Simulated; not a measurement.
# Bi2Sb2O8, PBE with spin-orbit coupling: a self-consistent calculation at fixed positions

Program: an electronic-structure code (development build), plane waves with its own PAW datasets. The cell is strained, with displaced atoms. It was generated, and needn't be a real material.

## Input

Lengths are in Å, energies in eV and positions fractional. Keys for the starting density, mixing and convergence are left out.

```yaml
crystal:
  lattice:
    - [-0.000488, 4.98542, -0.000294]
    - [5.572589, -0.000545, 0.004697]
    - [-1.626995, 2.493219, -5.936996]
  atoms:
    - { symbol: Bi, position: [0.727103, 0.742215, 0.545323] }
    - { symbol: Bi, position: [0.228622, 0.282091, 0.536815] }
    - { symbol: Sb, position: [0.984313, 0.960145, 0.001892] }
    - { symbol: Sb, position: [0.440424, 0.480722, 0.005688] }
    - { symbol: O, position: [0.007099, 0.988284, 0.682602] }
    - { symbol: O, position: [0.163918, 0.515804, 0.281947] }
    - { symbol: O, position: [0.981689, 0.026788, 0.339796] }
    - { symbol: O, position: [0.83681, 0.460318, 0.666314] }
    - { symbol: O, position: [0.322855, 0.189797, 0.875757] }
    - { symbol: O, position: [0.669202, 0.336977, 0.143405] }
    - { symbol: O, position: [0.634974, 0.810322, 0.130789] }
    - { symbol: O, position: [0.284054, 0.708928, 0.883152] }
kpoints:
  mp_grid: { grid: [4, 4, 3], shift: [0.5, 0.0, 0.5] }
magnetization:
  noncollinear: true
  spin_orbit: true
scf:
  occupations: { method: fermi_dirac }
hamiltonian:
  pseudopotentials: { kind: paw_fr }
  xc: pbe
basis:
  ecutwfc: 420
```

## Result

- Free energy: -42381.4992 eV per cell, -3531.7916 eV per atom (its zero depends on the PAW datasets)
- Energy extrapolated to zero smearing: -42381.4989 eV per cell
- Valence electrons: 108
- k-points at the start of the run: 24
- Spin: spinor wavefunctions, with every site's spin moment under 0.01 μB

Electrons near each atom are the smooth valence density's integral over a sphere (radii in Å: Bi 1.40, Sb 1.40, O 0.95). The spheres may overlap, only waves up to 11 Å⁻¹ are summed, and the values aren't ionic charges.

| Atom | Electrons |
|---|---|
| Bi 1 | 12.74 |
| Bi 2 | 12.86 |
| Sb 3 | 13.60 |
| Sb 4 | 14.14 |
| O 5 | 5.66 |
| O 6 | 5.81 |
| O 7 | 5.57 |
| O 8 | 5.78 |
| O 9 | 5.78 |
| O 10 | 5.61 |
| O 11 | 5.67 |
| O 12 | 5.87 |

Long-wave Fourier components of the smooth valence density, as the integral over the cell of the density times exp(-iG·r), in electrons:

| h k l | d, Å | Re | Im |
|---|---|---|---|
| 0 0 1 | 5.936 | 7.61 | 4.30 |
| 0 1 0 | 5.373 | -3.27 | 0.94 |
| 0 1 -1 | 4.643 | 0.99 | 1.06 |
| 1 0 1 | 4.597 | -7.61 | -3.67 |
| 1 0 0 | 4.596 | 7.09 | -3.94 |
| 1 -1 1 | 3.685 | 7.57 | 1.12 |
| 1 1 0 | 3.684 | 6.31 | 5.42 |
| 0 1 1 | 3.543 | 0.82 | 4.63 |
| 1 -1 0 | 3.328 | 36.8 | 4.59 |
| 1 1 1 | 3.328 | 36.8 | 5.09 |
| 1 0 2 | 3.099 | 13.5 | -0.44 |
| 1 0 -1 | 3.099 | -15.2 | -7.00 |
| 0 0 2 | 2.968 | 18.6 | -9.78 |
| 1 -1 2 | 2.965 | 26.6 | -4.15 |

This state isn't known to be the ground state.
